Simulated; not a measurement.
# O6TeP2Ni, r2SCAN +U: a self-consistent calculation at fixed positions

Program: an electronic-structure code (development build), plane waves with its own PAW datasets. The cell is a known structure type with other elements put in, then strained and with its atoms displaced. It was generated, and needn't be a real material.

## Input

Lengths are in Å, energies in eV and positions fractional. Keys for the starting density, mixing and convergence are left out.

```yaml
crystal:
  lattice:
    - [4.429452, 2.534438, -0.012966]
    - [4.422903, -2.52318, -0.070912]
    - [-2.921367, -0.050771, -4.134981]
  atoms:
    - { symbol: O, position: [0.239114, 0.238806, 0.239564] }
    - { symbol: O, position: [0.767594, 0.754525, 0.750259] }
    - { symbol: Te, position: [0.009094, 0.992591, 0.997809] }
    - { symbol: P, position: [0.239862, 0.264553, 0.764386] }
    - { symbol: P, position: [0.739086, 0.749067, 0.241085] }
    - { symbol: O, position: [0.752251, 0.246641, 0.753464] }
    - { symbol: O, position: [0.762694, 0.229124, 0.235682] }
    - { symbol: O, position: [0.252911, 0.772041, 0.250427] }
    - { symbol: O, position: [0.239213, 0.770903, 0.775469] }
    - { symbol: Ni, position: [0.013885, 0.998521, 0.499209], spin: 2.0 }
kpoints:
  mp_grid: { grid: [4, 4, 4], shift: [0.0, 0.5, 0.0] }
magnetization:
  spin_polarized: true
scf:
  occupations: { method: fermi_dirac }
hamiltonian:
  pseudopotentials: { kind: paw }
  xc: r2scan
  hubbard:
    projectors: all-electron-ortho-atomic
    sites: [{ species: Ni, l: d, u_eff: 4.67 }]
    double_counting: amf
basis:
  ecutwfc: 500
```

## Result

- Free energy: -17746.7129 eV per cell, -1774.6713 eV per atom (its zero depends on the PAW datasets)
- Energy extrapolated to zero smearing: -17746.6783 eV per cell
- Valence electrons: 80
- k-points at the start of the run: 32
- Spin: collinear
- Total spin moment of the cell: about 0.6 μB

Electrons near each atom are the smooth valence density's integral over a sphere (radii in Å: O 0.95, Te 1.40, P 1.39, Ni 1.38). The spheres may overlap, only waves up to 11 Å⁻¹ are summed, and the values aren't ionic charges. The spin moments are the program's own, from other spheres that don't overlap.

| Atom | Electrons | Spin moment, μB |
|---|---|---|
| O 1 | 5.86 | 0.01 |
| O 2 | 5.84 | 0.00 |
| Te 3 | 18.77 | 0.00 |
| P 4 | 4.95 | -0.01 |
| P 5 | 4.47 | -0.01 |
| O 6 | 5.91 | 0.01 |
| O 7 | 5.99 | 0.00 |
| O 8 | 6.07 | 0.00 |
| O 9 | 6.12 | 0.00 |
| Ni 10 | 20.75 | 0.56 |

Eigenvalues of the Hubbard occupation matrices (spin up; spin down):

- Ni 10 3d: 0.76 0.85 0.94 0.94 0.99; 0.32 0.73 0.94 0.94 0.99

Long-wave Fourier components of the smooth valence density, as its integral over the cell times exp(-iG·r), in electrons:

| h k l | d, Å | Re | Im |
|---|---|---|---|
| 0 1 0 | 4.174 | 29.1 | 0.64 |
| 0 0 1 | 4.162 | -1.72 | 0.05 |
| 1 1 -1 | 4.150 | -1.18 | 0.90 |
| 1 0 0 | 4.132 | 28.1 | -2.03 |
| 1 1 0 | 3.639 | 30.6 | -2.16 |
| 1 0 -1 | 3.614 | 1.69 | -0.61 |
| 0 1 -1 | 3.542 | 1.50 | 1.07 |
| 0 1 1 | 2.577 | -10.1 | -0.49 |
| 2 1 -1 | 2.552 | -9.99 | 1.26 |
| 1 2 -1 | 2.545 | -10.0 | 2.38 |
| 1 0 1 | 2.531 | -10.2 | 0.58 |
| 1 1 -2 | 2.531 | 14.5 | -1.89 |
| 1 -1 0 | 2.528 | 14.6 | -2.44 |
| 1 2 0 | 2.197 | 19.0 | -0.70 |

This state isn't known to be the ground state.
